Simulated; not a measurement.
# KYbS2, r2SCAN: a self-consistent calculation at fixed positions

Program: an electronic-structure code (development build), plane waves with its own PAW datasets. The cell matches entry 2020016 of the Crystallography Open Database, at 1.033 times its volume per atom.

## Input

Lengths are in Å, energies in eV and positions fractional. Keys for the starting density, mixing and convergence are left out.

```yaml
crystal:
  lattice:
    - [4.004713, 0.0, 0.0]
    - [-2.002357, 3.468184, 0.0]
    - [0.0, -2.312119, 7.349304]
  atoms:
    - { symbol: K, position: [0.0, 0.0, 0.0] }
    - { symbol: Yb, position: [0.5, 0.0, 0.5] }
    - { symbol: S, position: [0.23346, 0.46692, 0.70038] }
    - { symbol: S, position: [0.76654, 0.53308, 0.29962] }
kpoints:
  mp_grid: { grid: [5, 5, 3], shift: [0.0, 0.5, 0.0] }
magnetization:
  spin_polarized: false
scf:
  occupations: { method: fermi_dirac }
  lower_state_search: "off"
hamiltonian:
  pseudopotentials: { kind: paw }
  xc: r2scan
basis:
  ecutwfc: 500
```

## Result

- Free energy: -17167.5348 eV per cell, -4291.8837 eV per atom (its zero depends on the PAW datasets)
- Energy extrapolated to zero smearing: -17167.4345 eV per cell
- Valence electrons: 45
- k-points at the start of the run: 24
- Spin: not polarised

Electrons near each atom are the smooth valence density's integral over a sphere (radii in Å: K 1.40, Yb 1.40, S 1.32). The spheres may overlap, only waves up to 11 Å⁻¹ are summed, and the values aren't ionic charges.

| Atom | Electrons |
|---|---|
| K 1 | 7.86 |
| Yb 2 | 21.95 |
| S 3 | 5.38 |
| S 4 | 5.38 |

Long-wave Fourier components of the smooth valence density, as its integral over the cell times exp(-iG·r), in electrons:

| h k l | d, Å | Re | Im |
|---|---|---|---|
| 0 0 1 | 7.349 | -17.5 | 0.00 |
| 0 0 2 | 3.675 | 18.2 | 0.00 |
| 1 0 0 | 3.426 | -11.2 | 0.00 |
| 0 1 -1 | 3.426 | -11.2 | 0.00 |
| 1 -1 0 | 3.426 | -11.2 | 0.00 |
| 0 1 0 | 3.308 | 16.6 | 0.00 |
| 1 0 -1 | 3.308 | 16.6 | 0.00 |
| 1 -1 1 | 3.308 | 16.6 | 0.00 |
| 1 0 1 | 2.935 | 25.8 | 0.00 |
| 1 -1 -1 | 2.935 | 25.8 | 0.00 |
| 0 1 -2 | 2.935 | 25.8 | 0.00 |
| 1 0 -2 | 2.726 | -8.60 | 0.00 |
| 0 1 1 | 2.726 | -8.60 | 0.00 |
| 1 -1 2 | 2.726 | -8.60 | 0.00 |

This state isn't known to be the ground state.
